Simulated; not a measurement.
# Se4VMo2, PBE +U: a self-consistent calculation at fixed positions

Program: an electronic-structure code (development build), plane waves with its own PAW datasets. The cell is a known structure type with other elements put in, then strained and with its atoms displaced. It was generated, and needn't be a real material.

## Input

Lengths are in Å, energies in eV and positions fractional. Keys for the starting density, mixing and convergence are left out.

```yaml
crystal:
  lattice:
    - [-0.022095, 3.438091, -0.02109]
    - [6.275157, -0.040619, 0.109899]
    - [-2.943809, 1.775311, -6.326561]
  atoms:
    - { symbol: Se, position: [0.346289, 0.959083, 0.279447] }
    - { symbol: Se, position: [0.640693, 0.011938, 0.72654] }
    - { symbol: V, position: [0.975084, 0.999394, 0.002048], spin: 2.0 }
    - { symbol: Se, position: [0.895548, 0.4144, 0.18791] }
    - { symbol: Se, position: [0.134612, 0.584188, 0.779972] }
    - { symbol: Mo, position: [0.250981, 0.705149, 0.48781], spin: 2.0 }
    - { symbol: Mo, position: [0.759353, 0.3101, 0.523733], spin: 2.0 }
kpoints:
  mp_grid: { grid: [5, 3, 3], shift: [0.0, 0.0, 0.0] }
magnetization:
  spin_polarized: true
scf:
  occupations: { method: fermi_dirac, width: 0.0385 }
hamiltonian:
  pseudopotentials: { kind: paw }
  xc: pbe
  hubbard:
    projectors: all-electron-ortho-atomic
    sites:
      - { species: Mo, l: d, u_eff: 1.61 }
      - { species: V, l: d, u_eff: 3.95 }
      - { species: Se, l: p, u_eff: 0.0 }
    v: [{ species: [Mo, Se], l: [d, p], v: 0.79, r_cut: 2.96 }]
basis:
  ecutwfc: 420
```

## Result

- Free energy: -34698.8782 eV per cell, -4956.9826 eV per atom (its zero depends on the PAW datasets)
- Energy extrapolated to zero smearing: -34698.8778 eV per cell
- Valence electrons: 105
- k-points at the start of the run: 23
- Spin: collinear
- Total spin moment of the cell: about 3.0 μB

Electrons near each atom are the smooth valence density's integral over a sphere (radii in Å: Se 1.40, V 1.40, Mo 1.40). The spheres may overlap, only waves up to 11 Å⁻¹ are summed, and the values aren't ionic charges. The spin moments are the program's own, from other spheres that don't overlap.

| Atom | Electrons | Spin moment, μB |
|---|---|---|
| Se 1 | 15.21 | -0.04 |
| Se 2 | 15.27 | 0.00 |
| V 3 | 12.30 | 2.32 |
| Se 4 | 15.18 | -0.01 |
| Se 5 | 15.37 | -0.01 |
| Mo 6 | 12.70 | 1.44 |
| Mo 7 | 12.54 | -1.40 |

Long-wave Fourier components of the smooth valence density, as its integral over the cell times exp(-iG·r), in electrons:

| h k l | d, Å | Re | Im |
|---|---|---|---|
| 0 0 1 | 6.263 | -8.88 | 1.60 |
| 0 1 0 | 5.645 | 7.07 | 2.83 |
| 0 1 -1 | 5.576 | 13.8 | -1.56 |
| 0 1 1 | 3.501 | -0.58 | -2.58 |
| 0 1 -2 | 3.452 | 9.80 | -7.08 |
| 1 0 1 | 3.325 | 10.5 | 1.26 |
| 1 0 0 | 3.305 | 12.2 | -0.80 |
| 0 2 -1 | 3.138 | -3.82 | -1.34 |
| 0 0 2 | 3.132 | -15.3 | -4.36 |
| 1 -1 1 | 3.032 | 0.82 | 1.67 |
| 1 1 0 | 2.998 | 6.58 | -0.57 |
| 0 2 0 | 2.823 | 26.2 | 4.83 |
| 0 2 -2 | 2.788 | -38.7 | 0.49 |
| 1 -1 2 | 2.732 | 26.7 | 1.64 |

This state isn't known to be the ground state.
